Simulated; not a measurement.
# Ir2Cl2, PBE with spin-orbit coupling: a self-consistent calculation at fixed positions

Program: an electronic-structure code (development build), plane waves with its own PAW datasets. The cell is a known structure type with other elements put in, at an estimated volume. It was generated, and needn't be a real material.

## Input

Lengths are in Å, energies in eV and positions fractional. Keys for the starting density, mixing and convergence are left out.

```yaml
crystal:
  lattice:
    - [4.42875063, 0.0, 0.0]
    - [0.0, 4.42875063, 0.0]
    - [0.0, 0.0, 4.12799788]
  atoms:
    - { symbol: Ir, position: [0.5, 0.5, 0.0], spin: 1, spin_axis: [1.0, 0.0, 0.0] }
    - { symbol: Ir, position: [0.0, 0.0, 0.0], spin: 1, spin_axis: [1.0, 0.0, 0.0] }
    - { symbol: Cl, position: [0.0, 0.5, 0.5] }
    - { symbol: Cl, position: [0.5, 0.0, 0.5] }
kpoints:
  mp_grid: { grid: [4, 4, 4], shift: [0.5, 0.5, 0.0] }
magnetization:
  noncollinear: true
  spin_orbit: true
scf:
  occupations: { method: gaussian, width: 0.0108 }
hamiltonian:
  pseudopotentials: { kind: paw_fr }
  xc: pbe
basis:
  ecutwfc: 420
```

## Result

- Free energy: -26087.0605 eV per cell, -6521.7651 eV per atom (its zero depends on the PAW datasets)
- Energy extrapolated to zero smearing: -26087.0604 eV per cell
- Valence electrons: 48
- k-points at the start of the run: 12
- Spin: spinor wavefunctions
- Total spin moment of the cell: about (2.3, 0.0, 0.0) μB

Electrons near each atom are the smooth valence density's integral over a sphere (radii in Å: Ir 1.40, Cl 1.28). The spheres may overlap, only waves up to 11 Å⁻¹ are summed, and the values aren't ionic charges. The spin moments are the program's own, under a smooth weight round each atom that overlaps its neighbours', so an atom can show some of a neighbour's spin and they needn't add up to the total.

| Atom | Electrons | Spin moment (x, y, z), μB |
|---|---|---|
| Ir 1 | 15.31 | 0.79, 0.00, 0.00 |
| Ir 2 | 15.31 | 0.79, 0.00, 0.00 |
| Cl 3 | 6.06 | 0.12, 0.00, 0.00 |
| Cl 4 | 6.06 | 0.12, 0.00, 0.00 |

Long-wave Fourier components of the smooth valence density, as its integral over the cell times exp(-iG·r), in electrons:

| h k l | d, Å | Re | Im |
|---|---|---|---|
| 0 0 1 | 4.128 | 15.5 | 0.00 |
| 1 1 0 | 3.132 | 13.2 | 0.00 |
| 1 -1 0 | 3.132 | 13.2 | 0.00 |
| 1 1 1 | 2.495 | 21.1 | 0.00 |
| 1 1 -1 | 2.495 | 21.1 | 0.00 |
| 1 -1 1 | 2.495 | 21.1 | 0.00 |
| 1 -1 -1 | 2.495 | 21.1 | 0.00 |
| 0 2 0 | 2.214 | 17.3 | 0.00 |
| 2 0 0 | 2.214 | 17.3 | 0.00 |
| 0 0 2 | 2.064 | 15.4 | 0.00 |
| 0 2 1 | 1.951 | 8.52 | 0.00 |
| 0 2 -1 | 1.951 | 8.52 | 0.00 |
| 2 0 1 | 1.951 | 8.53 | 0.00 |
| 2 0 -1 | 1.951 | 8.53 | 0.00 |

This state isn't known to be the ground state.
